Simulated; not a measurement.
# As2Tl2K2, a composed functional: a self-consistent calculation at fixed positions

Program: an electronic-structure code (development build), plane waves with its own PAW datasets. The cell is a known structure type with other elements put in, at an estimated volume. It was generated, and needn't be a real material.

## Input

Lengths are in Å, energies in eV and positions fractional. Keys for the starting density, mixing and convergence are left out.

```yaml
crystal:
  lattice:
    - [2.262325, 3.918461, 0.0]
    - [-2.262325, 3.918461, 0.0]
    - [0.0, 0.0, 10.01729]
  atoms:
    - { symbol: As, position: [0.3333, 0.3334, 0.25] }
    - { symbol: As, position: [0.6666, 0.6667, 0.75] }
    - { symbol: Tl, position: [0.3333, 0.3334, 0.75] }
    - { symbol: Tl, position: [0.6666, 0.6667, 0.25] }
    - { symbol: K, position: [0.0, 0.0, 0.0] }
    - { symbol: K, position: [0.0, 0.0, 0.5] }
kpoints:
  mp_grid: { grid: [3, 3, 1], shift: [0, 0, 0] }
magnetization:
  spin_polarized: false
scf:
  occupations: { method: fermi_dirac }
hamiltonian:
  pseudopotentials: { kind: paw }
  xc: { exchange: pbe, correlation: pbe, exx: { coeff: 0.446 } }
basis:
  ecutwfc: 420
```

## Result

The hybrid ran on the mesh above. Its free energy and density were then corrected to a 5×5×2 mesh, by adding the change that a PBE run showed between the two meshes.

- Free energy: -35686.2454 eV per cell, -5947.7076 eV per atom (its zero depends on the PAW datasets)
- Valence electrons: 74
- k-points at the start of the run: 4
- Spin: not polarised

Electrons near each atom are the smooth valence density's integral over a sphere (radii in Å: As 1.40, Tl 1.40, K 1.40). The spheres may overlap, only waves up to 11 Å⁻¹ are summed, and the values aren't ionic charges.

| Atom | Electrons |
|---|---|
| As 1 | 14.11 |
| As 2 | 14.11 |
| Tl 3 | 11.46 |
| Tl 4 | 11.46 |
| K 5 | 7.83 |
| K 6 | 7.83 |

Long-wave Fourier components of the smooth valence density, as its integral over the cell times exp(-iG·r), in electrons:

| h k l | d, Å | Re | Im |
|---|---|---|---|
| 0 0 2 | 5.009 | -32.2 | 0.00 |
| 1 0 0 | 3.918 | -8.14 | -0.01 |
| 0 1 0 | 3.918 | -8.14 | 0.01 |
| 1 1 0 | 3.918 | -8.10 | 0.00 |
| 1 0 1 | 3.649 | -5.33 | 0.00 |
| 1 0 -1 | 3.649 | 5.33 | 0.00 |
| 0 1 1 | 3.649 | -5.33 | 0.00 |
| 0 1 -1 | 3.649 | 5.33 | 0.00 |
| 1 1 1 | 3.649 | 5.32 | 0.00 |
| 1 1 -1 | 3.649 | -5.32 | 0.00 |
| 0 1 2 | 3.086 | 27.7 | -0.01 |
| 0 1 -2 | 3.086 | 27.7 | -0.01 |
| 1 0 2 | 3.086 | 27.7 | 0.01 |
| 1 0 -2 | 3.086 | 27.7 | 0.01 |

This state isn't known to be the ground state.
